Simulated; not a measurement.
# Cr2O6Si2, PBEsol +U: a self-consistent calculation at fixed positions

Program: an electronic-structure code (development build), plane waves with its own PAW datasets. The cell is a known structure type with other elements put in, then strained and with its atoms displaced. It was generated, and needn't be a real material.

## Input

Lengths are in Å, energies in eV and positions fractional. Keys for the starting density, mixing and convergence are left out.

```yaml
crystal:
  lattice:
    - [2.583528, 4.440513, 0.062294]
    - [-2.447319, 4.361872, 0.002952]
    - [0.016149, -2.895055, 5.147222]
  atoms:
    - { symbol: Cr, position: [0.017969, 0.009251, 0.007489], spin: 3.0 }
    - { symbol: Cr, position: [0.482359, 0.488534, 0.472717], spin: 3.0 }
    - { symbol: O, position: [0.9268, 0.244229, 0.770223], spin: 0.0 }
    - { symbol: O, position: [0.552698, 0.97188, 0.758351], spin: 0.0 }
    - { symbol: O, position: [0.210586, 0.571664, 0.744795], spin: 0.0 }
    - { symbol: O, position: [0.014518, 0.727359, 0.214101], spin: 0.0 }
    - { symbol: O, position: [0.469002, 0.048742, 0.242047], spin: 0.0 }
    - { symbol: O, position: [0.711931, 0.461177, 0.223569], spin: 0.0 }
    - { symbol: Si, position: [0.242516, 0.293592, 0.765563], spin: 0.0 }
    - { symbol: Si, position: [0.77743, 0.726632, 0.260058], spin: 0.0 }
kpoints:
  mp_grid: { grid: [4, 4, 4], shift: [0.0, 0.5, 0.0] }
magnetization:
  spin_polarized: true
scf:
  occupations: { method: fermi_dirac }
hamiltonian:
  pseudopotentials: { kind: paw }
  xc: pbesol
  hubbard:
    projectors: all-electron-ortho-atomic
    sites: [{ species: Cr, l: d, u_eff: 4.92 }]
    double_counting: amf
basis:
  ecutwfc: 420
```

## Result

- Free energy: -11310.6143 eV per cell, -1131.0614 eV per atom (its zero depends on the PAW datasets)
- Energy extrapolated to zero smearing: -11310.6143 eV per cell
- Valence electrons: 72
- k-points at the start of the run: 32
- Spin: collinear, with every site's spin moment under 0.01 μB

Electrons near each atom are the smooth valence density's integral over a sphere (radii in Å: Cr 1.40, O 0.95, Si 1.40). The spheres may overlap, only waves up to 11 Å⁻¹ are summed, and the values aren't ionic charges.

| Atom | Electrons |
|---|---|
| Cr 1 | 13.28 |
| Cr 2 | 12.97 |
| O 3 | 5.71 |
| O 4 | 5.77 |
| O 5 | 6.02 |
| O 6 | 6.03 |
| O 7 | 5.84 |
| O 8 | 5.96 |
| Si 9 | 7.14 |
| Si 10 | 8.80 |

Long-wave Fourier components of the smooth valence density, as its integral over the cell times exp(-iG·r), in electrons:

| h k l | d, Å | Re | Im |
|---|---|---|---|
| 0 0 1 | 5.168 | 3.54 | -2.42 |
| 1 0 0 | 4.286 | 0.24 | 0.13 |
| 1 1 -1 | 4.216 | 0.55 | -3.27 |
| 0 1 0 | 4.137 | -0.83 | -1.05 |
| 1 1 0 | 3.850 | 13.2 | 2.95 |
| 1 0 -1 | 3.797 | 14.5 | -2.33 |
| 0 1 -1 | 3.787 | 13.6 | -2.33 |
| 1 0 1 | 2.956 | 24.8 | 3.85 |
| 1 1 -2 | 2.888 | 22.0 | -4.12 |
| 0 1 1 | 2.863 | 22.7 | 2.37 |
| 0 0 2 | 2.584 | -8.64 | -0.09 |
| 2 1 -1 | 2.568 | 7.69 | -3.88 |
| 1 1 1 | 2.552 | -0.01 | -3.81 |
| 0 1 -2 | 2.532 | -1.83 | 0.60 |

This state isn't known to be the ground state.
